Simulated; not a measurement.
# NaFeZr2F11, PBE: a self-consistent calculation at fixed positions

Program: an electronic-structure code (development build), plane waves with its own PAW datasets. The cell is disordered. It was generated, and needn't be a real material.

## Input

Lengths are in Å, energies in eV and positions fractional. Keys for the starting density, mixing and convergence are left out.

```yaml
crystal:
  lattice:
    - [5.18642, 0.278156, -0.23902]
    - [0.55018, 5.534009, -0.730519]
    - [-0.590118, 0.389927, 7.674484]
  atoms:
    - { symbol: Na, position: [0.348053, 0.088752, 0.892818] }
    - { symbol: Fe, position: [0.819703, 0.650065, 0.91296] }
    - { symbol: Zr, position: [0.493536, 0.405067, 0.567564] }
    - { symbol: Zr, position: [0.555721, 0.834242, 0.283588] }
    - { symbol: F, position: [0.157507, 0.205358, 0.232314] }
    - { symbol: F, position: [0.060647, 0.728086, 0.226428] }
    - { symbol: F, position: [0.844461, 0.22196, 0.931428] }
    - { symbol: F, position: [0.887645, 0.070824, 0.70819] }
    - { symbol: F, position: [0.024728, 0.48164, 0.365194] }
    - { symbol: F, position: [0.015665, 0.279149, 0.574194] }
    - { symbol: F, position: [0.994748, 0.982103, 0.080576] }
    - { symbol: F, position: [0.193929, 0.947015, 0.56496] }
    - { symbol: F, position: [0.080242, 0.716776, 0.688105] }
    - { symbol: F, position: [0.237739, 0.509658, 0.071906] }
    - { symbol: F, position: [0.560626, 0.298225, 0.216296] }
kpoints:
  mp_grid: { grid: [4, 3, 3], shift: [0.5, 0.5, 0.0] }
magnetization:
  spin_polarized: false
scf:
  occupations: { method: fermi_dirac }
  lower_state_search: "off"
hamiltonian:
  pseudopotentials: { kind: paw }
  xc: pbe
basis:
  ecutwfc: 420
```

## Result

- Free energy: -23201.8394 eV per cell, -1546.7893 eV per atom (its zero depends on the PAW datasets)
- Energy extrapolated to zero smearing: -23201.5253 eV per cell
- Valence electrons: 126
- k-points at the start of the run: 18
- Spin: not polarised

Electrons near each atom are the smooth valence density's integral over a sphere (radii in Å: Na 1.40, Fe 1.40, Zr 1.40, F 0.96). The spheres may overlap, only waves up to 11 Å⁻¹ are summed, and the values aren't ionic charges.

| Atom | Electrons |
|---|---|
| Na 1 | 8.15 |
| Fe 2 | 14.76 |
| Zr 3 | 9.41 |
| Zr 4 | 9.39 |
| F 5 | 6.54 |
| F 6 | 6.56 |
| F 7 | 6.54 |
| F 8 | 6.56 |
| F 9 | 6.52 |
| F 10 | 6.56 |
| F 11 | 6.53 |
| F 12 | 6.54 |
| F 13 | 6.56 |
| F 14 | 6.58 |
| F 15 | 6.57 |

Long-wave Fourier components of the smooth valence density, as its integral over the cell times exp(-iG·r), in electrons:

| h k l | d, Å | Re | Im |
|---|---|---|---|
| 0 0 1 | 7.633 | 8.09 | -2.81 |
| 0 1 0 | 5.526 | -1.53 | -2.91 |
| 1 0 0 | 5.105 | 24.2 | -4.12 |
| 0 1 -1 | 4.633 | 1.63 | 0.53 |
| 1 0 -1 | 4.472 | 13.3 | 2.90 |
| 0 1 1 | 4.335 | 3.37 | 10.5 |
| 1 1 0 | 4.061 | -2.49 | 1.85 |
| 1 0 1 | 4.047 | -4.87 | 18.0 |
| 0 0 2 | 3.817 | -3.07 | -5.52 |
| 1 1 -1 | 3.808 | -13.8 | -2.77 |
| 1 -1 0 | 3.501 | 5.57 | -12.0 |
| 1 1 1 | 3.398 | -4.32 | 12.1 |
| 0 1 -2 | 3.248 | -0.87 | -0.84 |
| 1 0 -2 | 3.228 | 18.4 | 6.48 |

This state isn't known to be the ground state.
